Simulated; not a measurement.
# F3RbCa, r2SCAN: a self-consistent calculation at fixed positions

Program: an electronic-structure code (development build), plane waves with its own PAW datasets. The cell is strained, with displaced atoms. It was generated, and needn't be a real material.

## Input

Lengths are in Å, energies in eV and positions fractional. Keys for the starting density, mixing and convergence are left out.

```yaml
crystal:
  lattice:
    - [4.538878, 0.040467, -0.077544]
    - [0.040467, 4.614144, -0.095409]
    - [-0.077544, -0.095409, 4.536753]
  atoms:
    - { symbol: F, position: [0.0299, 0.482935, 0.497007] }
    - { symbol: F, position: [0.52221, 0.989938, 0.50419] }
    - { symbol: F, position: [0.517146, 0.519307, 0.001541] }
    - { symbol: Rb, position: [0.955429, 0.993231, 0.007362] }
    - { symbol: Ca, position: [0.517437, 0.508922, 0.513019] }
kpoints:
  mp_grid: { grid: [4, 4, 4], shift: [0.0, 0.0, 0.0] }
magnetization:
  spin_polarized: false
scf:
  occupations: { method: fermi_dirac, width: 0.0157 }
  lower_state_search: "off"
hamiltonian:
  pseudopotentials: { kind: paw }
  xc: r2scan
basis:
  ecutwfc: 500
```

## Result

- Free energy: -7538.6648 eV per cell, -1507.7330 eV per atom (its zero depends on the PAW datasets)
- Energy extrapolated to zero smearing: -7538.6648 eV per cell
- Valence electrons: 40
- k-points at the start of the run: 36
- Spin: not polarised

Electrons near each atom are the smooth valence density's integral over a sphere (radii in Å: F 0.96, Rb 1.40, Ca 1.40). The spheres may overlap, only waves up to 11 Å⁻¹ are summed, and the values aren't ionic charges.

| Atom | Electrons |
|---|---|
| F 1 | 6.73 |
| F 2 | 6.73 |
| F 3 | 6.74 |
| Rb 4 | 7.44 |
| Ca 5 | 8.57 |

Long-wave Fourier components of the smooth valence density, as the integral over the cell of the density times exp(-iG·r), in electrons:

| h k l | d, Å | Re | Im |
|---|---|---|---|
| 0 1 0 | 4.611 | -7.62 | 1.18 |
| 1 0 0 | 4.536 | -7.88 | 2.87 |
| 0 0 1 | 4.532 | -7.65 | 0.30 |
| 0 1 -1 | 3.301 | 4.88 | 1.22 |
| 1 0 -1 | 3.261 | 4.66 | 2.43 |
| 1 1 0 | 3.261 | 4.35 | 0.06 |
| 1 -1 0 | 3.207 | 4.92 | 3.68 |
| 0 1 1 | 3.167 | 4.56 | 0.44 |
| 1 0 1 | 3.154 | 4.39 | 0.60 |
| 1 1 -1 | 2.716 | 13.9 | -0.19 |
| 1 -1 1 | 2.624 | 13.5 | -1.22 |
| 1 -1 -1 | 2.612 | 13.3 | -1.55 |
| 1 1 1 | 2.582 | 13.5 | 0.09 |
| 0 2 0 | 2.305 | 20.6 | 0.20 |

This state isn't known to be the ground state.
